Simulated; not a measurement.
# Pt4Ga4Ca4, RPBE: a self-consistent calculation at fixed positions

Program: an electronic-structure code (development build), plane waves with its own PAW datasets. The cell is a known structure type with other elements put in, then strained and with its atoms displaced. It was generated, and needn't be a real material.

## Input

Lengths are in Å, energies in eV and positions fractional. Keys for the starting density, mixing and convergence are left out.

```yaml
crystal:
  lattice:
    - [7.094565, 0.127213, 0.062448]
    - [0.076398, 4.281318, -0.004219]
    - [0.071678, -0.008064, 8.169603]
  atoms:
    - { symbol: Pt, position: [0.279735, 0.244614, 0.335026] }
    - { symbol: Pt, position: [0.251088, 0.723722, 0.870772] }
    - { symbol: Pt, position: [0.802307, 0.18812, 0.128181] }
    - { symbol: Pt, position: [0.716436, 0.72388, 0.622259] }
    - { symbol: Ga, position: [0.092899, 0.184915, 0.033705] }
    - { symbol: Ga, position: [0.349075, 0.756763, 0.593267] }
    - { symbol: Ga, position: [0.653103, 0.25766, 0.470904] }
    - { symbol: Ga, position: [0.856382, 0.749575, 0.952118] }
    - { symbol: Ca, position: [0.04063, 0.164101, 0.680807] }
    - { symbol: Ca, position: [0.492191, 0.766078, 0.143814] }
    - { symbol: Ca, position: [0.468231, 0.135019, 0.838447] }
    - { symbol: Ca, position: [0.94632, 0.703145, 0.314888] }
kpoints:
  mp_grid: { grid: [3, 4, 3], shift: [0.0, 0.5, 0.0] }
magnetization:
  spin_polarized: false
scf:
  occupations: { method: fermi_dirac, width: 0.0244 }
  lower_state_search: "off"
hamiltonian:
  pseudopotentials: { kind: paw }
  xc: rpbe
basis:
  ecutwfc: 420
```

## Result

- Free energy: -72592.1820 eV per cell, -6049.3485 eV per atom (its zero depends on the PAW datasets)
- Energy extrapolated to zero smearing: -72592.1771 eV per cell
- Valence electrons: 164
- k-points at the start of the run: 18
- Spin: not polarised

Electrons near each atom are the smooth valence density's integral over a sphere (radii in Å: Pt 1.40, Ga 1.40, Ca 1.40). The spheres may overlap, only waves up to 11 Å⁻¹ are summed, and the values aren't ionic charges.

| Atom | Electrons |
|---|---|
| Pt 1 | 16.83 |
| Pt 2 | 17.24 |
| Pt 3 | 17.28 |
| Pt 4 | 17.05 |
| Ga 5 | 12.52 |
| Ga 6 | 12.15 |
| Ga 7 | 12.07 |
| Ga 8 | 12.18 |
| Ca 9 | 8.52 |
| Ca 10 | 8.56 |
| Ca 11 | 8.85 |
| Ca 12 | 8.58 |

Long-wave Fourier components of the smooth valence density, as the integral over the cell of the density times exp(-iG·r), in electrons:

| h k l | d, Å | Re | Im |
|---|---|---|---|
| 0 0 1 | 8.169 | 6.94 | 3.34 |
| 1 0 0 | 7.090 | 1.69 | 0.46 |
| 1 0 1 | 5.402 | 26.1 | -10.1 |
| 1 0 -1 | 5.308 | 13.4 | 2.18 |
| 0 1 0 | 4.279 | 12.5 | 4.02 |
| 0 0 2 | 4.084 | 10.4 | -6.64 |
| 0 1 -1 | 3.794 | 39.6 | 0.69 |
| 0 1 1 | 3.787 | -20.8 | 1.93 |
| 1 1 0 | 3.723 | -0.04 | -8.17 |
| 1 -1 0 | 3.607 | 3.65 | 5.77 |
| 1 0 2 | 3.566 | 30.7 | 12.7 |
| 2 0 0 | 3.545 | -27.8 | 12.0 |
| 1 0 -2 | 3.512 | -26.2 | 12.6 |
| 1 1 1 | 3.397 | 11.7 | 3.30 |

This state isn't known to be the ground state.
